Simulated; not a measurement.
# F6CaPb, HSE06: a self-consistent calculation at fixed positions

Program: an electronic-structure code (development build), plane waves with its own PAW datasets. The cell is strained, with displaced atoms. It was generated, and needn't be a real material.

## Input

Lengths are in Å, energies in eV and positions fractional. Keys for the starting density, mixing and convergence are left out.

```yaml
crystal:
  lattice:
    - [0.01432, 4.258213, 4.236534]
    - [4.276668, 0.001913, 4.248941]
    - [4.29594, 4.289893, -0.01736]
  atoms:
    - { symbol: F, position: [0.758186, 0.269776, 0.217192] }
    - { symbol: F, position: [0.247444, 0.762672, 0.258922] }
    - { symbol: F, position: [0.235807, 0.728922, 0.752461] }
    - { symbol: F, position: [0.728481, 0.257615, 0.770068] }
    - { symbol: F, position: [0.274071, 0.270581, 0.705711] }
    - { symbol: F, position: [0.727351, 0.742954, 0.262705] }
    - { symbol: Ca, position: [0.504322, 0.500107, 0.519531] }
    - { symbol: Pb, position: [0.974871, 0.994569, 0.007055] }
kpoints:
  mp_grid: { grid: [2, 2, 2], shift: [0, 0, 0] }
magnetization:
  spin_polarized: false
scf:
  occupations: { method: fermi_dirac }
hamiltonian:
  pseudopotentials: { kind: paw }
  xc: hse06
basis:
  ecutwfc: 420
```

## Result

The hybrid ran on the mesh above. Its free energy and density were then corrected to a 4×4×4 mesh, by adding the change that a PBE run showed between the two meshes.

- Free energy: -18579.2567 eV per cell, -2322.4071 eV per atom (its zero depends on the PAW datasets)
- Valence electrons: 66
- k-points at the start of the run: 8
- Spin: not polarised

Electrons near each atom are the smooth valence density's integral over a sphere (radii in Å: F 0.96, Ca 1.40, Pb 1.40). The spheres may overlap, only waves up to 11 Å⁻¹ are summed, and the values aren't ionic charges.

| Atom | Electrons |
|---|---|
| F 1 | 6.71 |
| F 2 | 6.68 |
| F 3 | 6.73 |
| F 4 | 6.76 |
| F 5 | 6.72 |
| F 6 | 6.76 |
| Ca 7 | 9.23 |
| Pb 8 | 11.77 |

Long-wave Fourier components of the smooth valence density, as its integral over the cell times exp(-iG·r), in electrons:

| h k l | d, Å | Re | Im |
|---|---|---|---|
| 0 0 1 | 4.954 | 2.33 | 0.36 |
| 1 1 1 | 4.927 | 0.30 | 2.39 |
| 0 1 0 | 4.925 | 0.09 | 0.35 |
| 1 0 0 | 4.906 | 0.80 | 1.66 |
| 0 1 1 | 4.279 | 29.0 | -3.47 |
| 1 0 1 | 4.273 | 28.9 | 2.85 |
| 1 1 0 | 4.251 | 29.0 | 2.63 |
| 1 1 2 | 3.035 | 2.01 | 0.39 |
| 0 1 -1 | 3.024 | 2.06 | 1.54 |
| 1 0 -1 | 3.018 | 2.44 | 5.80 |
| 1 2 1 | 3.014 | 2.06 | -2.52 |
| 1 -1 0 | 3.012 | 2.06 | -0.54 |
| 2 1 1 | 3.003 | 1.54 | 2.22 |
| 1 0 2 | 2.587 | 0.81 | 1.72 |

This state isn't known to be the ground state.
